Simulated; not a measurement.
# In2Ge4Pr4, PBE: a self-consistent calculation at fixed positions

Program: an electronic-structure code (development build), plane waves with its own PAW datasets. The cell matches entry 1536960 of the Crystallography Open Database, at 1.012 times its volume per atom.

## Input

Lengths are in Å, energies in eV and positions fractional. Keys for the starting density, mixing and convergence are left out.

```yaml
crystal:
  lattice:
    - [7.561158, 0.0, 0.0]
    - [0.0, 7.561158, 0.0]
    - [0.0, 0.0, 4.363728]
  atoms:
    - { symbol: In, position: [0.0, 0.0, 0.0] }
    - { symbol: In, position: [0.5, 0.5, 0.0] }
    - { symbol: Ge, position: [0.38147, 0.88147, 0.0] }
    - { symbol: Ge, position: [0.11853, 0.38147, 0.0] }
    - { symbol: Ge, position: [0.61853, 0.11853, 0.0] }
    - { symbol: Ge, position: [0.88147, 0.61853, 0.0] }
    - { symbol: Pr, position: [0.17917, 0.67917, 0.5] }
    - { symbol: Pr, position: [0.32083, 0.17917, 0.5] }
    - { symbol: Pr, position: [0.82083, 0.32083, 0.5] }
    - { symbol: Pr, position: [0.67917, 0.82083, 0.5] }
kpoints:
  mp_grid: { grid: [3, 3, 4], shift: [0.5, 0.5, 0.0] }
magnetization:
  spin_polarized: false
scf:
  occupations: { method: cold, width: 0.0213 }
  lower_state_search: "off"
hamiltonian:
  pseudopotentials: { kind: paw }
  xc: pbe
basis:
  ecutwfc: 420
```

## Result

- Free energy: -56117.7597 eV per cell, -5611.7760 eV per atom (its zero depends on the PAW datasets)
- Energy extrapolated to zero smearing: -56117.7583 eV per cell
- Valence electrons: 134
- k-points at the start of the run: 9
- Spin: not polarised

Electrons near each atom are the smooth valence density's integral over a sphere (radii in Å: In 1.40, Ge 1.40, Pr 1.40). The spheres may overlap, only waves up to 11 Å⁻¹ are summed, and the values aren't ionic charges.

| Atom | Electrons |
|---|---|
| In 1 | 11.45 |
| In 2 | 11.45 |
| Ge 3 | 13.02 |
| Ge 4 | 13.02 |
| Ge 5 | 13.02 |
| Ge 6 | 13.02 |
| Pr 7 | 10.43 |
| Pr 8 | 10.43 |
| Pr 9 | 10.43 |
| Pr 10 | 10.43 |

Long-wave Fourier components of the smooth valence density, as its integral over the cell times exp(-iG·r), in electrons:

| h k l | d, Å | Re | Im |
|---|---|---|---|
| 1 1 0 | 5.346 | -12.3 | 0.00 |
| 1 -1 0 | 5.346 | -12.3 | 0.00 |
| 0 0 1 | 4.364 | 32.1 | 0.00 |
| 0 2 0 | 3.781 | 3.03 | 0.00 |
| 2 0 0 | 3.781 | 3.03 | 0.00 |
| 1 2 0 | 3.381 | 9.80 | 0.00 |
| 1 -2 0 | 3.381 | -9.80 | 0.00 |
| 2 1 0 | 3.381 | -9.80 | 0.00 |
| 2 -1 0 | 3.381 | 9.80 | 0.00 |
| 1 1 1 | 3.381 | -0.84 | 0.00 |
| 1 1 -1 | 3.381 | -0.84 | 0.00 |
| 1 -1 1 | 3.381 | -0.84 | 0.00 |
| 1 -1 -1 | 3.381 | -0.84 | 0.00 |
| 0 2 1 | 2.857 | 30.3 | 0.00 |

This state isn't known to be the ground state.
